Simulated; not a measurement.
# SeRb2Cl6, a composed functional: a self-consistent calculation at fixed positions

Program: an electronic-structure code (development build), plane waves with its own PAW datasets. The cell is a slab in vacuum. It was generated, and needn't be a real material.

## Input

Lengths are in Å, energies in eV and positions fractional. Keys for the starting density, mixing and convergence are left out.

```yaml
crystal:
  lattice:
    - [6.939605, 0.0, 0.0]
    - [-3.34785, -5.920295, 0.0]
    - [0.0, 0.0, 19.90822417]
  atoms:
    - { symbol: Se, position: [0.173907, 0.835305, 0.49935681] }
    - { symbol: Rb, position: [0.50537, 0.50508, 0.57304077] }
    - { symbol: Rb, position: [0.837432, 0.165211, 0.42695923] }
    - { symbol: Cl, position: [0.013877, 0.009969, 0.56634965] }
    - { symbol: Cl, position: [0.008918, 0.508768, 0.56679298] }
    - { symbol: Cl, position: [0.330951, 0.673208, 0.42965312] }
    - { symbol: Cl, position: [0.328789, 0.15565, 0.42865341] }
    - { symbol: Cl, position: [0.843812, 0.670564, 0.43082807] }
    - { symbol: Cl, position: [0.496392, 0.001679, 0.56774585] }
kpoints:
  mp_grid: { grid: [3, 3, 1], shift: [0.0, 0.0, 0.0] }
magnetization:
  spin_polarized: false
scf:
  occupations: { method: fermi_dirac }
  lower_state_search: "off"
hamiltonian:
  pseudopotentials: { kind: paw }
  xc:
    exchange: { pbe: { weight: 1.0, kappa: 1.134, mu: 0.2078 } }
    correlation: { pbe: { weight: 1.0, beta: 0.075 } }
efield:
  axis: 3
  dipole_correction: true
  amplitude: 0.284
basis:
  ecutwfc: 420
```

## Result

- Free energy: -18465.9326 eV per cell, -2051.7703 eV per atom (its zero depends on the PAW datasets)
- Energy extrapolated to zero smearing: -18465.9326 eV per cell
- Valence electrons: 76
- k-points at the start of the run: 5
- Spin: not polarised

Electrons near each atom are the smooth valence density's integral over a sphere (radii in Å: Se 1.40, Rb 1.40, Cl 1.28). The spheres may overlap, only waves up to 11 Å⁻¹ are summed, and the values aren't ionic charges.

| Atom | Electrons |
|---|---|
| Se 1 | 14.95 |
| Rb 2 | 7.45 |
| Rb 3 | 7.46 |
| Cl 4 | 6.21 |
| Cl 5 | 6.22 |
| Cl 6 | 6.22 |
| Cl 7 | 6.22 |
| Cl 8 | 6.21 |
| Cl 9 | 6.21 |

Long-wave Fourier components of the smooth valence density, as the integral over the cell of the density times exp(-iG·r), in electrons:

| h k l | d, Å | Re | Im |
|---|---|---|---|
| 0 0 1 | 19.908 | -69.2 | -0.54 |
| 0 0 2 | 9.954 | 51.0 | 0.77 |
| 0 0 3 | 6.636 | -27.3 | -0.56 |
| 1 0 0 | 6.041 | 6.67 | -12.8 |
| 1 -1 0 | 5.933 | -7.36 | -11.7 |
| 0 1 0 | 5.920 | 7.39 | 11.7 |
| 1 0 1 | 5.780 | -6.23 | 11.4 |
| 1 0 -1 | 5.780 | -7.13 | 13.8 |
| 1 -1 1 | 5.686 | 7.73 | 12.7 |
| 1 -1 -1 | 5.686 | 6.92 | 10.5 |
| 0 1 1 | 5.675 | -7.64 | -12.9 |
| 0 1 -1 | 5.675 | -7.01 | -10.4 |
| 1 0 2 | 5.164 | 5.89 | -10.1 |
| 1 0 -2 | 5.164 | 7.46 | -14.2 |

This state isn't known to be the ground state.
